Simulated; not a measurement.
# F6SnFe, r2SCAN: a self-consistent calculation at fixed positions

Program: an electronic-structure code (development build), plane waves with its own PAW datasets. The cell is a crystal's, with a point defect. It was generated, and needn't be a real material.

## Input

Lengths are in Å, energies in eV and positions fractional. Keys for the starting density, mixing and convergence are left out.

```yaml
crystal:
  lattice:
    - [5.11842, -0.098073, -0.025044]
    - [-2.609798, 1.65671, 4.666669]
    - [2.644144, -4.723891, -0.060608]
  atoms:
    - { symbol: F, position: [0.42723, 0.266226, 0.011919] }
    - { symbol: Sn, position: [0.010266, 0.230626, 0.798302] }
    - { symbol: F, position: [0.827782, 0.254211, 0.414242] }
    - { symbol: F, position: [0.58133, 0.754466, 0.971241] }
    - { symbol: F, position: [0.994528, 0.739394, 0.170811] }
    - { symbol: F, position: [0.174416, 0.739461, 0.577684] }
    - { symbol: Fe, position: [0.522627, 0.491684, 0.484588], spin: 4.0 }
    - { symbol: F, position: [0.990678, 0.99184, 0.998926] }
kpoints:
  mp_grid: { grid: [4, 4, 4], shift: [0.0, 0.5, 0.5] }
magnetization:
  spin_polarized: true
scf:
  occupations: { method: cold, width: 0.0352 }
hamiltonian:
  pseudopotentials: { kind: paw }
  xc: r2scan
basis:
  ecutwfc: 500
```

## Result

- Free energy: -15373.1528 eV per cell, -1921.6441 eV per atom (its zero depends on the PAW datasets)
- Energy extrapolated to zero smearing: -15373.1528 eV per cell
- Valence electrons: 72
- k-points at the start of the run: 32
- Spin: collinear
- Total spin moment of the cell: about 6.0 μB

Electrons near each atom are the smooth valence density's integral over a sphere (radii in Å: F 0.96, Sn 1.40, Fe 1.40). The spheres may overlap, only waves up to 11 Å⁻¹ are summed, and the values aren't ionic charges. The spin moments are the program's own, from other spheres that don't overlap.

| Atom | Electrons | Spin moment, μB |
|---|---|---|
| F 1 | 6.60 | 0.18 |
| Sn 2 | 11.93 | 0.01 |
| F 3 | 6.59 | 0.30 |
| F 4 | 6.53 | 0.43 |
| F 5 | 6.62 | 0.10 |
| F 6 | 6.53 | 0.44 |
| Fe 7 | 14.63 | 3.66 |
| F 8 | 6.54 | 0.67 |

Long-wave Fourier components of the smooth valence density, as its integral over the cell times exp(-iG·r), in electrons:

| h k l | d, Å | Re | Im |
|---|---|---|---|
| 0 1 0 | 4.637 | -7.34 | -4.42 |
| 0 0 1 | 4.401 | 0.68 | 3.34 |
| 1 -1 1 | 4.356 | -4.14 | 3.66 |
| 1 0 0 | 4.213 | 4.26 | 1.80 |
| 0 1 -1 | 3.916 | 11.6 | -1.62 |
| 1 0 1 | 3.782 | 13.8 | 3.09 |
| 1 -1 0 | 3.726 | 14.6 | 1.22 |
| 1 -2 1 | 2.790 | 17.6 | -1.65 |
| 0 1 1 | 2.763 | 21.2 | 3.14 |
| 1 1 0 | 2.735 | 19.7 | -2.09 |
| 1 -1 2 | 2.705 | 0.28 | -2.13 |
| 1 0 -1 | 2.617 | 2.07 | -3.61 |
| 2 -1 1 | 2.558 | 0.76 | -1.00 |
| 0 2 -1 | 2.413 | -11.7 | 3.25 |

This state isn't known to be the ground state.
